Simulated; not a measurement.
# Si4S4Hf4, a composed functional: a self-consistent calculation at fixed positions

Program: an electronic-structure code (development build), plane waves with its own PAW datasets. The cell is a known structure type with other elements put in, at an estimated volume, with no exact symmetry. It was generated, and needn't be a real material.

## Input

Lengths are in Å, energies in eV and positions fractional. Keys for the starting density, mixing and convergence are left out.

```yaml
crystal:
  lattice:
    - [6.98087078, -0.04248491, -0.05009641]
    - [-0.02124296, 3.62262393, -0.02377811]
    - [3.43350866, -0.07528294, 7.93816011]
  atoms:
    - { symbol: Si, position: [0.998734, 0.992131, 0.005185] }
    - { symbol: Si, position: [0.500376, 0.006274, 0.999363] }
    - { symbol: Si, position: [0.251528, 0.500472, 0.003163] }
    - { symbol: Si, position: [0.753279, 0.486026, 0.996542] }
    - { symbol: S, position: [0.191467, 0.510493, 0.615679] }
    - { symbol: S, position: [0.697116, 0.495078, 0.616689] }
    - { symbol: S, position: [0.054363, 0.010054, 0.389398] }
    - { symbol: S, position: [0.553265, 0.009804, 0.37628] }
    - { symbol: Hf, position: [0.362328, 0.501536, 0.274135] }
    - { symbol: Hf, position: [0.859092, 0.48881, 0.27132] }
    - { symbol: Hf, position: [0.379221, 0.988512, 0.732004] }
    - { symbol: Hf, position: [0.88275, 0.996804, 0.73666] }
kpoints:
  mp_grid: { grid: [3, 5, 3], shift: [0.0, 0.5, 0.0] }
magnetization:
  spin_polarized: false
scf:
  occupations: { method: gaussian, width: 0.0407 }
  lower_state_search: "off"
hamiltonian:
  pseudopotentials: { kind: paw }
  xc:
    exchange: { pbe: { weight: 1.0, kappa: 0.65, mu: 0.2233 } }
    correlation: pbe
basis:
  ecutwfc: 420
```

## Result

- Free energy: -69042.1465 eV per cell, -5753.5122 eV per atom (its zero depends on the PAW datasets)
- Energy extrapolated to zero smearing: -69042.1465 eV per cell
- Valence electrons: 144
- k-points at the start of the run: 23
- Spin: not polarised

Electrons near each atom are the smooth valence density's integral over a sphere (radii in Å: Si 1.40, S 1.32, Hf 1.40). The spheres may overlap, only waves up to 11 Å⁻¹ are summed, and the values aren't ionic charges.

| Atom | Electrons |
|---|---|
| Si 1 | 3.66 |
| Si 2 | 3.66 |
| Si 3 | 3.65 |
| Si 4 | 3.67 |
| S 5 | 5.50 |
| S 6 | 5.46 |
| S 7 | 5.47 |
| S 8 | 5.51 |
| Hf 9 | 24.05 |
| Hf 10 | 24.02 |
| Hf 11 | 24.00 |
| Hf 12 | 24.06 |

Long-wave Fourier components of the smooth valence density, as the integral over the cell of the density times exp(-iG·r), in electrons:

| h k l | d, Å | Re | Im |
|---|---|---|---|
| 0 0 1 | 7.962 | -14.0 | 0.12 |
| 1 0 0 | 6.427 | 0.19 | -0.01 |
| 1 0 1 | 6.359 | 0.98 | 1.91 |
| 1 0 -1 | 4.255 | -0.10 | -0.10 |
| 1 0 2 | 4.196 | -0.16 | -0.56 |
| 0 0 2 | 3.981 | -69.1 | 3.37 |
| 0 1 0 | 3.622 | 0.00 | 0.17 |
| 0 1 -1 | 3.314 | 4.82 | -64.9 |
| 0 1 1 | 3.280 | -1.48 | 64.7 |
| 2 0 0 | 3.213 | -3.67 | 64.5 |
| 2 0 2 | 3.180 | 0.40 | -63.4 |
| 1 -1 1 | 3.170 | 0.74 | 0.42 |
| 1 -1 0 | 3.163 | -1.64 | 0.89 |
| 1 1 0 | 3.148 | 2.66 | -1.87 |

This state isn't known to be the ground state.
